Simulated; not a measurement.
# W8Hf4, PBE: a self-consistent calculation at fixed positions

Program: an electronic-structure code (development build), plane waves with its own PAW datasets. The cell is disordered. It was generated, and needn't be a real material.

## Input

Lengths are in Å, energies in eV and positions fractional. Keys for the starting density, mixing and convergence are left out.

```yaml
crystal:
  lattice:
    - [6.891526, -0.134964, -1.062276]
    - [-1.009124, 6.501287, -0.917188]
    - [0.77668, -0.470346, 5.35811]
  atoms:
    - { symbol: W, position: [0.105342, 0.164409, 0.461748] }
    - { symbol: W, position: [0.876378, 0.81049, 0.083641] }
    - { symbol: W, position: [0.803484, 0.592927, 0.440702] }
    - { symbol: W, position: [0.744128, 0.13475, 0.610063] }
    - { symbol: W, position: [0.472284, 0.831147, 0.153541] }
    - { symbol: W, position: [0.510808, 0.79156, 0.63065] }
    - { symbol: W, position: [0.135222, 0.711243, 0.725938] }
    - { symbol: W, position: [0.418666, 0.405705, 0.357155] }
    - { symbol: Hf, position: [0.750847, 0.193036, 0.127851] }
    - { symbol: Hf, position: [0.355735, 0.113631, 0.906557] }
    - { symbol: Hf, position: [0.592049, 0.481883, 0.846117] }
    - { symbol: Hf, position: [0.104797, 0.414601, 0.008426] }
kpoints:
  mp_grid: { grid: [3, 3, 4], shift: [0.0, 0.5, 0.5] }
magnetization:
  spin_polarized: false
scf:
  occupations: { method: fermi_dirac }
  lower_state_search: "off"
hamiltonian:
  pseudopotentials: { kind: paw }
  xc: pbe
basis:
  ecutwfc: 420
```

## Result

- Free energy: -145951.5838 eV per cell, -12162.6320 eV per atom (its zero depends on the PAW datasets)
- Energy extrapolated to zero smearing: -145951.3588 eV per cell
- Valence electrons: 216
- k-points at the start of the run: 18
- Spin: not polarised

Electrons near each atom are the smooth valence density's integral over a sphere (radii in Å: W 1.40, Hf 1.40). The spheres may overlap, only waves up to 11 Å⁻¹ are summed, and the values aren't ionic charges.

| Atom | Electrons |
|---|---|
| W 1 | 12.22 |
| W 2 | 12.38 |
| W 3 | 12.48 |
| W 4 | 12.52 |
| W 5 | 12.37 |
| W 6 | 12.83 |
| W 7 | 12.38 |
| W 8 | 12.55 |
| Hf 9 | 24.41 |
| Hf 10 | 24.38 |
| Hf 11 | 24.39 |
| Hf 12 | 24.03 |

Long-wave Fourier components of the smooth valence density, as its integral over the cell times exp(-iG·r), in electrons:

| h k l | d, Å | Re | Im |
|---|---|---|---|
| 1 0 0 | 6.890 | -20.6 | 12.0 |
| 0 1 0 | 6.367 | -12.9 | -26.5 |
| 0 0 1 | 5.267 | 39.3 | 9.69 |
| 1 -1 0 | 5.084 | -4.11 | 1.42 |
| 0 1 -1 | 4.661 | 6.01 | -13.3 |
| 1 1 0 | 4.353 | -5.11 | -5.22 |
| 1 0 -1 | 4.278 | -17.7 | 8.09 |
| 1 0 1 | 4.096 | 11.9 | -22.2 |
| 1 -1 1 | 3.999 | 7.40 | -1.05 |
| 1 1 -1 | 3.736 | -24.9 | 7.49 |
| 0 1 1 | 3.642 | -12.8 | -25.3 |
| 2 0 0 | 3.445 | -4.23 | -11.7 |
| 1 -1 -1 | 3.391 | -35.2 | -7.91 |
| 2 -1 0 | 3.247 | -11.3 | 8.34 |

This state isn't known to be the ground state.
